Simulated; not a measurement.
# Pr2Fe2O2As2, LDA: a self-consistent calculation at fixed positions

Program: an electronic-structure code (development build), plane waves with its own PAW datasets. The cell is strained, with displaced atoms. It was generated, and needn't be a real material.

## Input

Lengths are in Å, energies in eV and positions fractional. Keys for the starting density, mixing and convergence are left out.

```yaml
crystal:
  lattice:
    - [3.886522, 0.020672, -0.005773]
    - [0.020672, 3.899088, -0.015509]
    - [-0.012452, -0.03345, 8.396783]
  atoms:
    - { symbol: Pr, position: [0.264649, 0.167009, 0.148127] }
    - { symbol: Pr, position: [0.817879, 0.721061, 0.849623] }
    - { symbol: Fe, position: [0.728052, 0.279224, 0.5107] }
    - { symbol: Fe, position: [0.260111, 0.740602, 0.513162] }
    - { symbol: O, position: [0.808625, 0.215516, 0.998214] }
    - { symbol: O, position: [0.283064, 0.709822, 0.99431] }
    - { symbol: As, position: [0.203343, 0.249248, 0.712108] }
    - { symbol: As, position: [0.737509, 0.688625, 0.336881] }
kpoints:
  mp_grid: { grid: [5, 5, 2], shift: [0.5, 0.5, 0.5] }
magnetization:
  spin_polarized: true
  magnetic_field: -35.3
scf:
  occupations: { method: gaussian, width: 0.2544 }
hamiltonian:
  pseudopotentials: { kind: paw }
  xc: lda
basis:
  ecutwfc: 420
```

## Result

- Free energy: -33009.6388 eV per cell, -4126.2049 eV per atom (its zero depends on the PAW datasets)
- Energy extrapolated to zero smearing: -33009.3402 eV per cell
- Valence electrons: 100
- k-points at the start of the run: 25
- Spin: collinear
- Total spin moment of the cell: about -7.7 μB

Electrons near each atom are the smooth valence density's integral over a sphere (radii in Å: Pr 1.40, Fe 1.40, O 0.95, As 1.40). The spheres may overlap, only waves up to 11 Å⁻¹ are summed, and the values aren't ionic charges. The spin moments are the program's own, from other spheres that don't overlap.

| Atom | Electrons | Spin moment, μB |
|---|---|---|
| Pr 1 | 10.60 | -1.66 |
| Pr 2 | 10.71 | -1.51 |
| Fe 3 | 15.79 | -1.94 |
| Fe 4 | 15.66 | -2.14 |
| O 5 | 5.69 | 0.07 |
| O 6 | 5.70 | 0.06 |
| As 7 | 14.34 | 0.04 |
| As 8 | 14.43 | 0.04 |

Long-wave Fourier components of the smooth valence density, as its integral over the cell times exp(-iG·r), in electrons:

| h k l | d, Å | Re | Im |
|---|---|---|---|
| 0 0 1 | 8.397 | -15.9 | 4.33 |
| 0 0 2 | 4.198 | 15.6 | 1.62 |
| 0 1 0 | 3.899 | -5.25 | 0.20 |
| 1 0 0 | 3.886 | 3.11 | -0.50 |
| 0 1 -1 | 3.547 | -2.59 | -2.08 |
| 1 0 -1 | 3.531 | -5.25 | -10.4 |
| 0 1 1 | 3.526 | 15.3 | -2.95 |
| 1 0 1 | 3.523 | 13.8 | 2.75 |
| 0 1 -2 | 2.868 | 19.9 | 10.6 |
| 1 0 -2 | 2.856 | 18.2 | 2.76 |
| 1 0 2 | 2.848 | -26.7 | 4.41 |
| 0 1 2 | 2.846 | -23.0 | -2.10 |
| 0 0 3 | 2.799 | -6.48 | -2.72 |
| 1 1 0 | 2.767 | 3.23 | -8.99 |

This state isn't known to be the ground state. An open f shell has many self-consistent states, and a run often ends in a higher one.
